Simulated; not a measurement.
# Cd2CuHf, PBE: a self-consistent calculation at fixed positions

Program: an electronic-structure code (development build), plane waves with its own PAW datasets. The cell is a known structure type with other elements put in, then strained and with its atoms displaced. It was generated, and needn't be a real material.

## Input

Lengths are in Å, energies in eV and positions fractional. Keys for the starting density, mixing and convergence are left out.

```yaml
crystal:
  lattice:
    - [0.208693, 3.532919, 3.372035]
    - [3.541038, 0.183076, 3.397652]
    - [3.722322, 3.73982, 0.001792]
  atoms:
    - { symbol: Cd, position: [0.966573, 0.045168, 0.987493] }
    - { symbol: Cd, position: [0.758925, 0.71469, 0.750794] }
    - { symbol: Cu, position: [0.551467, 0.453865, 0.510027] }
    - { symbol: Hf, position: [0.228902, 0.263955, 0.262146] }
kpoints:
  mp_grid: { grid: [5, 5, 4], shift: [0.5, 0.5, 0.5] }
magnetization:
  spin_polarized: false
scf:
  occupations: { method: fermi_dirac }
  lower_state_search: "off"
hamiltonian:
  pseudopotentials: { kind: paw }
  xc: pbe
basis:
  ecutwfc: 420
```

## Result

- Free energy: -38854.4836 eV per cell, -9713.6209 eV per atom (its zero depends on the PAW datasets)
- Energy extrapolated to zero smearing: -38854.4492 eV per cell
- Valence electrons: 85
- k-points at the start of the run: 50
- Spin: not polarised

Electrons near each atom are the smooth valence density's integral over a sphere (radii in Å: Cd 1.40, Cu 1.40, Hf 1.40). The spheres may overlap, only waves up to 11 Å⁻¹ are summed, and the values aren't ionic charges.

| Atom | Electrons |
|---|---|
| Cd 1 | 18.90 |
| Cd 2 | 18.75 |
| Cu 3 | 18.36 |
| Hf 4 | 23.76 |

Long-wave Fourier components of the smooth valence density, as its integral over the cell times exp(-iG·r), in electrons:

| h k l | d, Å | Re | Im |
|---|---|---|---|
| 1 1 1 | 4.163 | 2.92 | 6.40 |
| 0 0 1 | 4.160 | -1.89 | -2.20 |
| 0 1 0 | 3.894 | -5.66 | -13.6 |
| 1 0 0 | 3.855 | 3.47 | 4.16 |
| 1 0 1 | 3.529 | -5.15 | -1.82 |
| 0 1 1 | 3.511 | -3.53 | 0.43 |
| 1 1 0 | 3.384 | -3.06 | -4.82 |
| 1 1 2 | 2.638 | 53.4 | -0.95 |
| 0 1 -1 | 2.451 | 49.0 | 2.88 |
| 1 2 1 | 2.447 | 49.1 | 1.87 |
| 2 1 1 | 2.433 | 48.9 | -0.22 |
| 1 0 -1 | 2.426 | 49.4 | 0.59 |
| 1 -1 0 | 2.362 | 44.7 | -2.02 |
| 1 0 2 | 2.188 | -1.81 | 12.2 |

This state isn't known to be the ground state.
